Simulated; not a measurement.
# PF2Fe, HSE06: a self-consistent calculation at fixed positions

Program: an electronic-structure code (development build), plane waves with its own PAW datasets. The cell is a known structure type with other elements put in, then strained and with its atoms displaced. It was generated, and needn't be a real material.

## Input

Lengths are in Å, energies in eV and positions fractional. Keys for the starting density, mixing and convergence are left out.

```yaml
crystal:
  lattice:
    - [3.095388, 0.060233, -0.039755]
    - [-1.495531, 2.585719, -0.03007]
    - [-1.611366, 0.724228, 6.39104]
  atoms:
    - { symbol: P, position: [0.970427, 0.998179, 0.997389] }
    - { symbol: F, position: [0.053932, 0.844009, 0.31185] }
    - { symbol: F, position: [0.887666, 0.120037, 0.658112] }
    - { symbol: Fe, position: [0.541747, 0.568727, 0.49584], spin: 4.0 }
kpoints:
  mp_grid: { grid: [4, 4, 2], shift: [0, 0, 0] }
magnetization:
  spin_polarized: true
scf:
  occupations: { method: fermi_dirac }
hamiltonian:
  pseudopotentials: { kind: paw }
  xc: hse06
basis:
  ecutwfc: 420
```

## Result

The hybrid ran on the mesh above. Its free energy and density were then corrected to a 7×7×3 mesh, by adding the change that a PBE run showed between the two meshes.

- Free energy: -6848.9219 eV per cell, -1712.2305 eV per atom (its zero depends on the PAW datasets)
- Valence electrons: 35
- k-points at the start of the run: 20
- Spin: collinear
- Total spin moment of the cell: about 3.7 μB

Electrons near each atom are the smooth valence density's integral over a sphere (radii in Å: P 1.39, F 0.96, Fe 1.40). The spheres may overlap, only waves up to 11 Å⁻¹ are summed, and the values aren't ionic charges. The spin moments are the program's own, from other spheres that don't overlap.

| Atom | Electrons | Spin moment, μB |
|---|---|---|
| P 1 | 4.08 | 0.02 |
| F 2 | 6.79 | 0.06 |
| F 3 | 6.82 | 0.08 |
| Fe 4 | 15.71 | 3.10 |

Long-wave Fourier components of the smooth valence density, as its integral over the cell times exp(-iG·r), in electrons:

| h k l | d, Å | Re | Im |
|---|---|---|---|
| 0 0 1 | 6.383 | -16.6 | -0.88 |
| 0 0 2 | 3.192 | 7.66 | -0.48 |
| 1 0 0 | 2.666 | -0.59 | 4.60 |
| 1 0 -1 | 2.634 | 11.5 | -2.81 |
| 0 1 0 | 2.602 | -2.04 | 5.11 |
| 1 -1 -1 | 2.594 | -1.47 | -1.55 |
| 1 -1 0 | 2.523 | 12.7 | 2.03 |
| 0 1 1 | 2.498 | 13.8 | -3.24 |
| 0 1 -1 | 2.330 | 0.35 | -4.48 |
| 1 0 1 | 2.317 | 2.64 | -4.30 |
| 1 -1 -2 | 2.299 | 1.88 | 2.19 |
| 1 0 -2 | 2.255 | -16.4 | 3.05 |
| 1 -1 1 | 2.159 | -16.6 | -3.02 |
| 0 0 3 | 2.128 | -0.18 | 1.74 |

This state isn't known to be the ground state. A hybrid can settle in a wrong state on a partly filled d or f shell, so these values are doubtful.
